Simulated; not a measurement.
# Pr2Ag4, PBE: a self-consistent calculation at fixed positions

Program: an electronic-structure code (development build), plane waves with its own PAW datasets. The cell is strained, with displaced atoms. It was generated, and needn't be a real material.

## Input

Lengths are in Å, energies in eV and positions fractional. Keys for the starting density, mixing and convergence are left out.

```yaml
crystal:
  lattice:
    - [7.0599, 4.003476, -0.011638]
    - [-2.376367, 4.04343, 0.11323]
    - [-0.08975, 0.136133, 6.712317]
  atoms:
    - { symbol: Pr, position: [0.009774, 0.050806, 0.009134], spin: 2.0 }
    - { symbol: Pr, position: [0.502862, 0.505621, 0.998631], spin: 2.0 }
    - { symbol: Ag, position: [0.179424, 0.47242, 0.482412] }
    - { symbol: Ag, position: [0.6658, 0.058123, 0.510265] }
    - { symbol: Ag, position: [0.302408, 0.97901, 0.47602] }
    - { symbol: Ag, position: [0.809784, 0.519464, 0.51632] }
kpoints:
  mp_grid: { grid: [3, 4, 3], shift: [0.5, 0.0, 0.5] }
magnetization:
  spin_polarized: true
scf:
  occupations: { method: fermi_dirac, width: 0.0837 }
hamiltonian:
  pseudopotentials: { kind: paw }
  xc: pbe
basis:
  ecutwfc: 420
```

## Result

- Free energy: -44227.3998 eV per cell, -7371.2333 eV per atom (its zero depends on the PAW datasets)
- Energy extrapolated to zero smearing: -44227.2712 eV per cell
- Valence electrons: 102
- k-points at the start of the run: 19
- Spin: collinear
- Total spin moment of the cell: about 5.8 μB

Electrons near each atom are the smooth valence density's integral over a sphere (radii in Å: Pr 1.40, Ag 1.40). The spheres may overlap, only waves up to 11 Å⁻¹ are summed, and the values aren't ionic charges. The spin moments are the program's own, from other spheres that don't overlap.

| Atom | Electrons | Spin moment, μB |
|---|---|---|
| Pr 1 | 10.30 | 2.73 |
| Pr 2 | 10.30 | 2.75 |
| Ag 3 | 18.02 | 0.00 |
| Ag 4 | 18.00 | 0.00 |
| Ag 5 | 18.02 | 0.00 |
| Ag 6 | 18.00 | 0.00 |

Long-wave Fourier components of the smooth valence density, as its integral over the cell times exp(-iG·r), in electrons:

| h k l | d, Å | Re | Im |
|---|---|---|---|
| 1 0 0 | 8.115 | -0.59 | -1.49 |
| 0 0 1 | 6.706 | -48.3 | -2.15 |
| 1 0 -1 | 5.175 | 7.00 | 0.85 |
| 1 0 1 | 5.164 | -6.01 | -0.17 |
| 0 1 0 | 4.685 | -1.27 | -6.82 |
| 1 -1 0 | 4.085 | -11.0 | -2.02 |
| 2 0 0 | 4.058 | -24.4 | -6.54 |
| 1 1 0 | 4.031 | -6.37 | -4.13 |
| 0 1 1 | 3.931 | 0.44 | 0.31 |
| 0 1 -1 | 3.757 | 0.38 | 3.64 |
| 1 -1 -1 | 3.558 | 37.4 | 5.66 |
| 1 1 1 | 3.518 | 32.2 | -2.05 |
| 2 0 -1 | 3.475 | 50.0 | 3.07 |
| 2 0 1 | 3.468 | 49.6 | 4.69 |

This state isn't known to be the ground state. An open f shell has many self-consistent states, and a run often ends in a higher one.
